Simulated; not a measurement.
# Ba2Sb4, PBEsol: a self-consistent calculation at fixed positions

Program: an electronic-structure code (development build), plane waves with its own PAW datasets. The cell is strained, with displaced atoms. It was generated, and needn't be a real material.

## Input

Lengths are in Å, energies in eV and positions fractional. Keys for the starting density, mixing and convergence are left out.

```yaml
crystal:
  lattice:
    - [5.355263, 0.133546, 0.058884]
    - [0.112391, 4.414701, -0.000902]
    - [-1.849183, -0.050647, 9.397705]
  atoms:
    - { symbol: Ba, position: [0.444197, 0.231114, 0.29647] }
    - { symbol: Ba, position: [0.548523, 0.74958, 0.718587] }
    - { symbol: Sb, position: [0.824067, 0.277954, 0.031868] }
    - { symbol: Sb, position: [0.14393, 0.738986, 0.97903] }
    - { symbol: Sb, position: [0.046736, 0.238076, 0.61023] }
    - { symbol: Sb, position: [0.950246, 0.751864, 0.388726] }
kpoints:
  mp_grid: { grid: [4, 4, 2], shift: [0.0, 0.5, 0.5] }
magnetization:
  spin_polarized: false
scf:
  occupations: { method: fermi_dirac }
  lower_state_search: "off"
hamiltonian:
  pseudopotentials: { kind: paw }
  xc: pbesol
basis:
  ecutwfc: 420
```

## Result

- Free energy: -37361.6993 eV per cell, -6226.9499 eV per atom (its zero depends on the PAW datasets)
- Energy extrapolated to zero smearing: -37361.6828 eV per cell
- Valence electrons: 80
- k-points at the start of the run: 16
- Spin: not polarised

Electrons near each atom are the smooth valence density's integral over a sphere (radii in Å: Ba 1.40, Sb 1.40). The spheres may overlap, only waves up to 11 Å⁻¹ are summed, and the values aren't ionic charges.

| Atom | Electrons |
|---|---|
| Ba 1 | 7.36 |
| Ba 2 | 7.35 |
| Sb 3 | 13.06 |
| Sb 4 | 13.05 |
| Sb 5 | 13.05 |
| Sb 6 | 13.05 |

Long-wave Fourier components of the smooth valence density, as the integral over the cell of the density times exp(-iG·r), in electrons:

| h k l | d, Å | Re | Im |
|---|---|---|---|
| 0 0 1 | 9.418 | 1.92 | -0.82 |
| 1 0 0 | 5.261 | 24.1 | 1.26 |
| 1 0 -1 | 4.997 | -6.08 | 1.60 |
| 0 0 2 | 4.709 | 15.6 | -0.47 |
| 0 1 0 | 4.410 | -1.15 | 0.21 |
| 1 0 1 | 4.274 | 1.85 | 0.88 |
| 0 1 -1 | 3.996 | -3.98 | 0.64 |
| 0 1 1 | 3.992 | -3.05 | 0.87 |
| 1 0 -2 | 3.877 | 21.4 | 1.65 |
| 1 1 0 | 3.465 | 7.11 | 0.26 |
| 1 1 -1 | 3.387 | 2.11 | 0.21 |
| 1 -1 0 | 3.301 | -8.56 | -2.89 |
| 1 -1 -1 | 3.231 | -4.78 | -3.51 |
| 1 0 2 | 3.229 | 19.8 | -0.11 |

This state isn't known to be the ground state.
